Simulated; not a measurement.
# Pd4Ge4Eu4, PBE: a self-consistent calculation at fixed positions

Program: an electronic-structure code (development build), plane waves with its own PAW datasets. The cell is a known structure type with other elements put in, then strained and with its atoms displaced. It was generated, and needn't be a real material.

## Input

Lengths are in Å, energies in eV and positions fractional. Keys for the starting density, mixing and convergence are left out.

```yaml
crystal:
  lattice:
    - [7.202635, -0.001591, 0.009702]
    - [-0.00095, 4.259363, 0.023299]
    - [0.011071, 0.044515, 8.156361]
  atoms:
    - { symbol: Pd, position: [0.157393, 0.320937, 0.046351] }
    - { symbol: Pd, position: [0.36048, 0.704961, 0.576556] }
    - { symbol: Pd, position: [0.653292, 0.290411, 0.444732] }
    - { symbol: Pd, position: [0.870484, 0.736771, 0.949307] }
    - { symbol: Ge, position: [0.263419, 0.213449, 0.366879] }
    - { symbol: Ge, position: [0.224984, 0.722075, 0.856956] }
    - { symbol: Ge, position: [0.780732, 0.275546, 0.129838] }
    - { symbol: Ge, position: [0.725927, 0.745905, 0.635015] }
    - { symbol: Eu, position: [0.013904, 0.269338, 0.669651] }
    - { symbol: Eu, position: [0.456475, 0.740651, 0.176616] }
    - { symbol: Eu, position: [0.539058, 0.263897, 0.827737] }
    - { symbol: Eu, position: [0.956862, 0.766521, 0.313173] }
kpoints:
  mp_grid: { grid: [3, 4, 3], shift: [0.5, 0.5, 0.5] }
magnetization:
  spin_polarized: false
scf:
  occupations: { method: fermi_dirac }
  lower_state_search: "off"
hamiltonian:
  pseudopotentials: { kind: paw }
  xc: pbe
basis:
  ecutwfc: 420
```

## Result

- Free energy: -80120.1304 eV per cell, -6676.6775 eV per atom (its zero depends on the PAW datasets)
- Energy extrapolated to zero smearing: -80118.4927 eV per cell
- Valence electrons: 196
- k-points at the start of the run: 18
- Spin: not polarised

Electrons near each atom are the smooth valence density's integral over a sphere (radii in Å: Pd 1.40, Ge 1.40, Eu 1.40). The spheres may overlap, only waves up to 11 Å⁻¹ are summed, and the values aren't ionic charges.

| Atom | Electrons |
|---|---|
| Pd 1 | 17.31 |
| Pd 2 | 17.26 |
| Pd 3 | 17.25 |
| Pd 4 | 17.29 |
| Ge 5 | 12.95 |
| Ge 6 | 13.20 |
| Ge 7 | 13.06 |
| Ge 8 | 13.08 |
| Eu 9 | 14.80 |
| Eu 10 | 14.79 |
| Eu 11 | 14.79 |
| Eu 12 | 14.80 |

Long-wave Fourier components of the smooth valence density, as its integral over the cell times exp(-iG·r), in electrons:

| h k l | d, Å | Re | Im |
|---|---|---|---|
| 0 0 1 | 8.156 | 1.71 | 2.40 |
| 1 0 0 | 7.203 | 2.31 | 1.20 |
| 1 0 1 | 5.406 | 17.2 | -4.88 |
| 1 0 -1 | 5.391 | 15.5 | -1.49 |
| 0 1 0 | 4.259 | -18.6 | 1.53 |
| 0 0 2 | 4.078 | 7.34 | -3.40 |
| 0 1 1 | 3.792 | -14.2 | -2.20 |
| 0 1 -1 | 3.759 | 5.19 | 6.13 |
| 1 -1 0 | 3.667 | -1.37 | 1.61 |
| 1 1 0 | 3.665 | 3.28 | 2.25 |
| 2 0 0 | 3.601 | -14.0 | 5.41 |
| 1 0 2 | 3.553 | 8.76 | 2.90 |
| 1 0 -2 | 3.545 | -5.52 | -0.41 |
| 1 1 1 | 3.357 | -15.0 | 11.3 |

This state isn't known to be the ground state.
